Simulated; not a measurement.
# Ca2Mn2Bi4, r2SCAN: a self-consistent calculation at fixed positions

Program: an electronic-structure code (development build), plane waves with its own PAW datasets. The cell is strained, with displaced atoms. It was generated, and needn't be a real material.

## Input

Lengths are in Å, energies in eV and positions fractional. Keys for the starting density, mixing and convergence are left out.

```yaml
crystal:
  lattice:
    - [4.662424, -0.028206, 0.087231]
    - [-0.028206, 4.488022, 0.029503]
    - [0.214783, 0.072643, 11.346355]
  atoms:
    - { symbol: Ca, position: [0.022091, 0.477557, 0.723972] }
    - { symbol: Ca, position: [0.518813, 0.976861, 0.272536] }
    - { symbol: Mn, position: [0.0109, 0.028364, 0.010009] }
    - { symbol: Mn, position: [0.507844, 0.537336, 0.995041] }
    - { symbol: Bi, position: [0.978462, 0.03574, 0.521681] }
    - { symbol: Bi, position: [0.466913, 0.488021, 0.501454] }
    - { symbol: Bi, position: [0.015559, 0.499742, 0.164589] }
    - { symbol: Bi, position: [0.503072, 0.03964, 0.846253] }
kpoints:
  mp_grid: { grid: [4, 4, 2], shift: [0.0, 0.5, 0.0] }
magnetization:
  spin_polarized: false
scf:
  occupations: { method: fermi_dirac }
  lower_state_search: "off"
hamiltonian:
  pseudopotentials: { kind: paw }
  xc: r2scan
basis:
  ecutwfc: 500
```

## Result

- Free energy: -61093.3320 eV per cell, -7636.6665 eV per atom (its zero depends on the PAW datasets)
- Energy extrapolated to zero smearing: -61093.1616 eV per cell
- Valence electrons: 110
- k-points at the start of the run: 16
- Spin: not polarised

Electrons near each atom are the smooth valence density's integral over a sphere (radii in Å: Ca 1.40, Mn 1.40, Bi 1.40). The spheres may overlap, only waves up to 11 Å⁻¹ are summed, and the values aren't ionic charges.

| Atom | Electrons |
|---|---|
| Ca 1 | 8.37 |
| Ca 2 | 8.30 |
| Mn 3 | 14.01 |
| Mn 4 | 14.01 |
| Bi 5 | 12.91 |
| Bi 6 | 12.89 |
| Bi 7 | 12.92 |
| Bi 8 | 12.92 |

Long-wave Fourier components of the smooth valence density, as its integral over the cell times exp(-iG·r), in electrons:

| h k l | d, Å | Re | Im |
|---|---|---|---|
| 0 0 1 | 11.340 | 13.3 | 1.05 |
| 0 0 2 | 5.670 | 25.2 | -4.03 |
| 1 0 0 | 4.660 | 0.10 | -2.08 |
| 0 1 0 | 4.487 | -0.48 | -5.31 |
| 1 0 1 | 4.368 | -0.39 | -3.84 |
| 1 0 -1 | 4.254 | -1.37 | 4.10 |
| 0 1 1 | 4.192 | 5.30 | 6.40 |
| 0 1 -1 | 4.154 | -3.19 | -1.69 |
| 0 0 3 | 3.780 | -8.90 | 5.16 |
| 1 0 2 | 3.668 | -2.73 | -26.2 |
| 0 1 2 | 3.542 | 1.30 | 14.6 |
| 1 0 -2 | 3.535 | -0.04 | 24.5 |
| 0 1 -2 | 3.496 | 0.13 | -16.9 |
| 1 -1 0 | 3.253 | 9.81 | 9.51 |

This state isn't known to be the ground state.
